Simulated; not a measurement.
# Cl4, PBE: a self-consistent calculation at fixed positions

Program: an electronic-structure code (development build), plane waves with its own PAW datasets. The cell is a known structure type with other elements put in, then strained and with its atoms displaced. It was generated, and needn't be a real material.

## Input

Lengths are in Å, energies in eV and positions fractional. Keys for the starting density, mixing and convergence are left out.

```yaml
crystal:
  lattice:
    - [3.126922, 2.125513, -6.3e-05]
    - [3.126569, -2.124994, -0.00168]
    - [0.002307, -0.003148, -8.271768]
  atoms:
    - { symbol: Cl, position: [0.081755, 0.898882, 0.872436] }
    - { symbol: Cl, position: [0.355477, 0.602403, 0.38295] }
    - { symbol: Cl, position: [0.884851, 0.180218, 0.10999] }
    - { symbol: Cl, position: [0.660724, 0.383911, 0.621661] }
kpoints:
  mp_grid: { grid: [5, 5, 2], shift: [0.5, 0.5, 0.5] }
magnetization:
  spin_polarized: false
scf:
  occupations: { method: fermi_dirac }
  lower_state_search: "off"
hamiltonian:
  pseudopotentials: { kind: paw }
  xc: pbe
basis:
  ecutwfc: 420
```

## Result

- Free energy: -4317.3252 eV per cell, -1079.3313 eV per atom (its zero depends on the PAW datasets)
- Energy extrapolated to zero smearing: -4317.3243 eV per cell
- Valence electrons: 28
- k-points at the start of the run: 25
- Spin: not polarised

Electrons near each atom are the smooth valence density's integral over a sphere (radii in Å: Cl 1.28). The spheres may overlap, only waves up to 11 Å⁻¹ are summed, and the values aren't ionic charges.

| Atom | Electrons |
|---|---|
| Cl 1 | 5.99 |
| Cl 2 | 5.98 |
| Cl 3 | 5.99 |
| Cl 4 | 5.97 |

Long-wave Fourier components of the smooth valence density, as its integral over the cell times exp(-iG·r), in electrons:

| h k l | d, Å | Re | Im |
|---|---|---|---|
| 0 0 1 | 8.272 | 0.00 | 0.63 |
| 0 0 2 | 4.136 | 1.47 | 0.06 |
| 1 0 0 | 3.516 | 1.85 | 0.94 |
| 0 1 0 | 3.515 | -1.25 | -1.56 |
| 0 1 1 | 3.236 | 6.93 | 0.28 |
| 1 0 -1 | 3.236 | 8.78 | -0.17 |
| 1 0 1 | 3.235 | 6.17 | 1.24 |
| 0 1 -1 | 3.234 | 7.98 | -2.12 |
| 1 1 0 | 3.127 | 13.4 | -1.02 |
| 1 1 1 | 2.925 | 0.05 | -0.24 |
| 1 1 -1 | 2.924 | -0.13 | -1.15 |
| 0 0 3 | 2.757 | 0.10 | -0.83 |
| 0 1 2 | 2.680 | -8.10 | 0.52 |
| 1 0 -2 | 2.679 | -7.73 | 0.14 |

This state isn't known to be the ground state.
